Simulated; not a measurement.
# PrO2, r2SCAN +U with spin-orbit coupling: a self-consistent calculation at fixed positions

Program: an electronic-structure code (development build), plane waves with its own PAW datasets. The cell is a known structure type with other elements put in, at an estimated volume, with no exact symmetry. It was generated, and needn't be a real material.

## Input

Lengths are in Å, energies in eV and positions fractional. Keys for the starting density, mixing and convergence are left out.

```yaml
crystal:
  lattice:
    - [0.0, 2.69272561, 2.69272561]
    - [2.69272561, 0.0, 2.69272561]
    - [2.69272561, 2.69272561, 0.0]
  atoms:
    - { symbol: Pr, position: [0.959697381, 0.97596509, 0.027244272] }
    - { symbol: O, position: [0.229842253, 0.254472385, 0.255733838] }
    - { symbol: O, position: [0.776079742, 0.761605233, 0.755227152] }
kpoints:
  mp_grid: { grid: [6, 6, 6], shift: [0.0, 0.0, 0.0] }
magnetization:
  noncollinear: true
  spin_orbit: true
scf:
  occupations: { method: fermi_dirac, width: 0.0559 }
hamiltonian:
  pseudopotentials: { kind: paw_fr }
  xc: r2scan
  hubbard:
    projectors: all-electron-ortho-atomic
    sites: [{ species: Pr, l: f, u: 8.03, j: 0.89 }]
    double_counting: amf
basis:
  ecutwfc: 500
```

## Result

- Free energy: -8077.0448 eV per cell, -2692.3483 eV per atom (its zero depends on the PAW datasets)
- Energy extrapolated to zero smearing: -8077.0331 eV per cell
- Valence electrons: 25
- k-points at the start of the run: 112
- Spin: spinor wavefunctions, with every site's spin moment under 0.01 μB

Electrons near each atom are the smooth valence density's integral over a sphere (radii in Å: Pr 1.40, O 0.95). The spheres may overlap, only waves up to 11 Å⁻¹ are summed, and the values aren't ionic charges.

| Atom | Electrons |
|---|---|
| Pr 1 | 10.69 |
| O 2 | 5.70 |
| O 3 | 5.72 |

Eigenvalues of the Hubbard occupation matrices (spin and orbital together):

- Pr 1 4f: 0.02 0.02 0.02 0.02 0.03 0.03 0.03 0.03 0.04 0.04 0.10 0.10 0.88 0.88

Long-wave Fourier components of the smooth valence density, as the integral over the cell of the density times exp(-iG·r), in electrons:

| h k l | d, Å | Re | Im |
|---|---|---|---|
| 0 0 1 | 3.109 | 5.83 | -1.00 |
| 0 1 0 | 3.109 | 6.06 | 0.86 |
| 1 0 0 | 3.109 | 7.07 | 1.44 |
| 1 1 1 | 3.109 | 4.24 | 1.50 |
| 0 1 1 | 2.693 | -3.61 | 0.62 |
| 1 0 1 | 2.693 | -3.56 | 0.83 |
| 1 1 0 | 2.693 | -3.90 | 2.46 |
| 0 1 -1 | 1.904 | 7.55 | 0.54 |
| 1 0 -1 | 1.904 | 7.39 | 0.92 |
| 1 1 2 | 1.904 | 7.58 | -0.66 |
| 1 2 1 | 1.904 | 7.38 | -0.11 |
| 1 -1 0 | 1.904 | 7.57 | 0.39 |
| 2 1 1 | 1.904 | 7.13 | 0.27 |
| 0 1 2 | 1.624 | 0.84 | -0.19 |

A later search on this cell and these settings reached a state 688 meV per atom lower, so the state above isn't the ground state. An open f shell has many self-consistent states, and a run often ends in a higher one.
